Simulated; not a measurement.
# Se8Sb6, PBEsol: a self-consistent calculation at fixed positions

Program: an electronic-structure code (development build), plane waves with its own PAW datasets. The cell is a known structure type with other elements put in, at an estimated volume. It was generated, and needn't be a real material.

## Input

Lengths are in Å, energies in eV and positions fractional. Keys for the starting density, mixing and convergence are left out.

```yaml
crystal:
  lattice:
    - [-4.378878, 4.378878, 4.378878]
    - [4.378878, -4.378878, 4.378878]
    - [4.378878, 4.378878, -4.378878]
  atoms:
    - { symbol: Se, position: [0.166, 0.166, 0.166] }
    - { symbol: Se, position: [0.834, 0.5, 0.0] }
    - { symbol: Se, position: [0.5, 0.0, 0.334] }
    - { symbol: Se, position: [0.0, 0.834, 0.5] }
    - { symbol: Se, position: [0.334, 0.5, 0.0] }
    - { symbol: Se, position: [0.666, 0.666, 0.666] }
    - { symbol: Se, position: [0.0, 0.334, 0.5] }
    - { symbol: Se, position: [0.5, 0.0, 0.834] }
    - { symbol: Sb, position: [0.25, 0.625, 0.375] }
    - { symbol: Sb, position: [0.375, 0.25, 0.625] }
    - { symbol: Sb, position: [0.75, 0.875, 0.125] }
    - { symbol: Sb, position: [0.125, 0.75, 0.875] }
    - { symbol: Sb, position: [0.625, 0.375, 0.25] }
    - { symbol: Sb, position: [0.875, 0.125, 0.75] }
kpoints:
  mp_grid: { grid: [3, 3, 3], shift: [0.0, 0.0, 0.0] }
magnetization:
  spin_polarized: false
scf:
  occupations: { method: fermi_dirac, width: 0.0335 }
  lower_state_search: "off"
hamiltonian:
  pseudopotentials: { kind: paw }
  xc: pbesol
basis:
  ecutwfc: 420
```

## Result

- Free energy: -81843.0933 eV per cell, -5845.9352 eV per atom (its zero depends on the PAW datasets)
- Energy extrapolated to zero smearing: -81843.0677 eV per cell
- Valence electrons: 218
- k-points at the start of the run: 4
- Spin: not polarised

Electrons near each atom are the smooth valence density's integral over a sphere (radii in Å: Se 1.40, Sb 1.40). The spheres may overlap, only waves up to 11 Å⁻¹ are summed, and the values aren't ionic charges.

| Atom | Electrons |
|---|---|
| Se 1 | 14.93 |
| Se 2 | 14.93 |
| Se 3 | 14.93 |
| Se 4 | 14.93 |
| Se 5 | 14.93 |
| Se 6 | 14.93 |
| Se 7 | 14.93 |
| Se 8 | 14.93 |
| Sb 9 | 12.85 |
| Sb 10 | 12.85 |
| Sb 11 | 12.85 |
| Sb 12 | 12.85 |
| Sb 13 | 12.85 |
| Sb 14 | 12.85 |

Long-wave Fourier components of the smooth valence density, as its integral over the cell times exp(-iG·r), in electrons:

| h k l | d, Å | Re | Im |
|---|---|---|---|
| 0 1 1 | 3.575 | -15.8 | 7.31 |
| 0 1 -2 | 3.575 | -15.8 | 7.31 |
| 1 0 1 | 3.575 | -15.8 | 7.31 |
| 1 0 -2 | 3.575 | 15.8 | -7.31 |
| 1 -2 0 | 3.575 | -15.8 | 7.31 |
| 1 -2 1 | 3.575 | 15.8 | -7.31 |
| 2 0 -1 | 3.575 | -15.8 | -7.31 |
| 2 -1 0 | 3.575 | 15.8 | 7.31 |
| 2 -1 -1 | 3.575 | 15.8 | 7.31 |
| 0 2 -1 | 3.575 | 15.8 | 7.31 |
| 1 1 0 | 3.575 | -15.8 | 7.31 |
| 1 1 -2 | 3.575 | 15.8 | -7.31 |
| 0 0 2 | 3.096 | 4.44 | 0.00 |
| 0 2 0 | 3.096 | 4.44 | 0.00 |

This state isn't known to be the ground state.
